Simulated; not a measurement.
# La2Rh2O3Se2, r2SCAN: a self-consistent calculation at fixed positions

Program: an electronic-structure code (development build), plane waves with its own PAW datasets. The cell is a slab in vacuum. It was generated, and needn't be a real material.

## Input

Lengths are in Å, energies in eV and positions fractional. Keys for the starting density, mixing and convergence are left out.

```yaml
crystal:
  lattice:
    - [4.003891, 0.0, 0.0]
    - [1.71143, -9.518031, 0.0]
    - [0.0, 0.0, 20.43996588]
  atoms:
    - { symbol: La, position: [0.700703, 0.632909, 0.41585197], spin: 0.0 }
    - { symbol: La, position: [0.306477, 0.407793, 0.54723311], spin: 0.0 }
    - { symbol: Rh, position: [0.976179, 0.031849, 0.58414803], spin: 1.0 }
    - { symbol: Rh, position: [0.480898, 0.037161, 0.48664921], spin: 1.0 }
    - { symbol: O, position: [0.238147, 0.510453, 0.44107665], spin: 0.0 }
    - { symbol: O, position: [0.7226, 0.535312, 0.52625682], spin: 0.0 }
    - { symbol: O, position: [0.548931, 0.059689, 0.57708843], spin: 0.0 }
    - { symbol: Se, position: [0.060094, 0.834258, 0.50429203], spin: 0.0 }
    - { symbol: Se, position: [0.957868, 0.20694, 0.45703482], spin: 0.0 }
kpoints:
  mp_grid: { grid: [5, 2, 1], shift: [0.5, 0.0, 0.0] }
magnetization:
  spin_polarized: true
scf:
  occupations: { method: gaussian, width: 0.0191 }
hamiltonian:
  pseudopotentials: { kind: paw }
  xc: r2scan
efield:
  axis: 3
  dipole_correction: true
  amplitude: -0.003
basis:
  ecutwfc: 500
```

## Result

- Free energy: -38024.4384 eV per cell, -4224.9376 eV per atom (its zero depends on the PAW datasets)
- Energy extrapolated to zero smearing: -38024.4383 eV per cell
- Valence electrons: 106
- k-points at the start of the run: 6
- Spin: collinear
- Total spin moment of the cell: about 0.0 μB

Electrons near each atom are the smooth valence density's integral over a sphere (radii in Å: La 1.40, Rh 1.40, O 0.95, Se 1.40). The spheres may overlap, only waves up to 11 Å⁻¹ are summed, and the values aren't ionic charges. The spin moments are the program's own, from other spheres that don't overlap.

| Atom | Electrons | Spin moment, μB |
|---|---|---|
| La 1 | 8.17 | 0.00 |
| La 2 | 8.17 | -0.01 |
| Rh 3 | 16.74 | 0.25 |
| Rh 4 | 16.28 | -0.16 |
| O 5 | 5.65 | 0.00 |
| O 6 | 5.64 | 0.00 |
| O 7 | 5.86 | 0.13 |
| Se 8 | 15.00 | 0.01 |
| Se 9 | 14.96 | 0.02 |

Long-wave Fourier components of the smooth valence density, as its integral over the cell times exp(-iG·r), in electrons:

| h k l | d, Å | Re | Im |
|---|---|---|---|
| 0 0 1 | 20.440 | -98.7 | 2.64 |
| 0 0 2 | 10.220 | 79.2 | -3.96 |
| 0 1 0 | 9.518 | 22.8 | -7.16 |
| 0 1 1 | 8.628 | -18.7 | 16.9 |
| 0 1 -1 | 8.628 | -23.9 | -3.74 |
| 0 1 2 | 6.965 | 13.8 | -21.4 |
| 0 1 -2 | 6.965 | 20.9 | 11.7 |
| 0 0 3 | 6.813 | -53.5 | 3.11 |
| 0 1 3 | 5.540 | -10.3 | 18.4 |
| 0 1 -3 | 5.540 | -14.0 | -14.3 |
| 0 0 4 | 5.110 | 28.5 | -0.03 |
| 0 2 0 | 4.759 | 23.2 | -14.2 |
| 0 2 1 | 4.635 | -24.0 | 21.8 |
| 0 2 -1 | 4.635 | -17.5 | 1.98 |

This state isn't known to be the ground state.
